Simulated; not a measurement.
# SSeTa, HSE06: a self-consistent calculation at fixed positions

Program: an electronic-structure code (development build), plane waves with its own PAW datasets. The cell is a crystal's, with a point defect. It was generated, and needn't be a real material.

## Input

Lengths are in Å, energies in eV and positions fractional. Keys for the starting density, mixing and convergence are left out.

```yaml
crystal:
  lattice:
    - [3.437644, -0.008384, -0.02975]
    - [-1.726083, 3.017416, 0.022397]
    - [-0.050585, -1.992631, 6.48337]
  atoms:
    - { symbol: S, position: [0.26405, 0.522242, 0.744199] }
    - { symbol: Se, position: [0.755266, 0.496347, 0.262965] }
    - { symbol: Ta, position: [0.040976, 0.053502, 0.002298] }
kpoints:
  mp_grid: { grid: [4, 4, 2], shift: [0, 0, 0] }
magnetization:
  spin_polarized: false
scf:
  occupations: { method: fermi_dirac }
hamiltonian:
  pseudopotentials: { kind: paw }
  xc: hse06
basis:
  ecutwfc: 420
```

## Result

The hybrid ran on the mesh above. Its free energy and density were then corrected to a 6×6×3 mesh, by adding the change that a PBE run showed between the two meshes.

- Free energy: -16308.4306 eV per cell, -5436.1435 eV per atom (its zero depends on the PAW datasets)
- Valence electrons: 35
- k-points at the start of the run: 20
- Spin: not polarised

Electrons near each atom are the smooth valence density's integral over a sphere (radii in Å: S 1.32, Se 1.40, Ta 1.40). The spheres may overlap, only waves up to 11 Å⁻¹ are summed, and the values aren't ionic charges.

| Atom | Electrons |
|---|---|
| S 1 | 5.31 |
| Se 2 | 15.14 |
| Ta 3 | 11.02 |

Long-wave Fourier components of the smooth valence density, as the integral over the cell of the density times exp(-iG·r), in electrons:

| h k l | d, Å | Re | Im |
|---|---|---|---|
| 0 0 1 | 6.488 | 9.52 | -9.61 |
| 0 0 2 | 3.244 | -7.27 | 1.38 |
| 0 1 -1 | 2.975 | 7.63 | -10.3 |
| 1 -1 0 | 2.965 | 5.61 | -7.72 |
| 1 0 0 | 2.940 | 6.20 | 6.60 |
| 0 1 0 | 2.882 | -7.20 | -1.97 |
| 1 0 -1 | 2.859 | -7.00 | -1.69 |
| 1 -1 1 | 2.846 | -6.74 | 1.62 |
| 1 -1 -1 | 2.569 | 16.8 | 0.80 |
| 0 1 -2 | 2.556 | 16.3 | -0.15 |
| 1 0 1 | 2.527 | 16.2 | -2.59 |
| 0 1 1 | 2.388 | 4.68 | 5.97 |
| 1 0 -2 | 2.380 | 5.90 | -8.64 |
| 1 -1 2 | 2.353 | 6.63 | 7.60 |

This state isn't known to be the ground state.
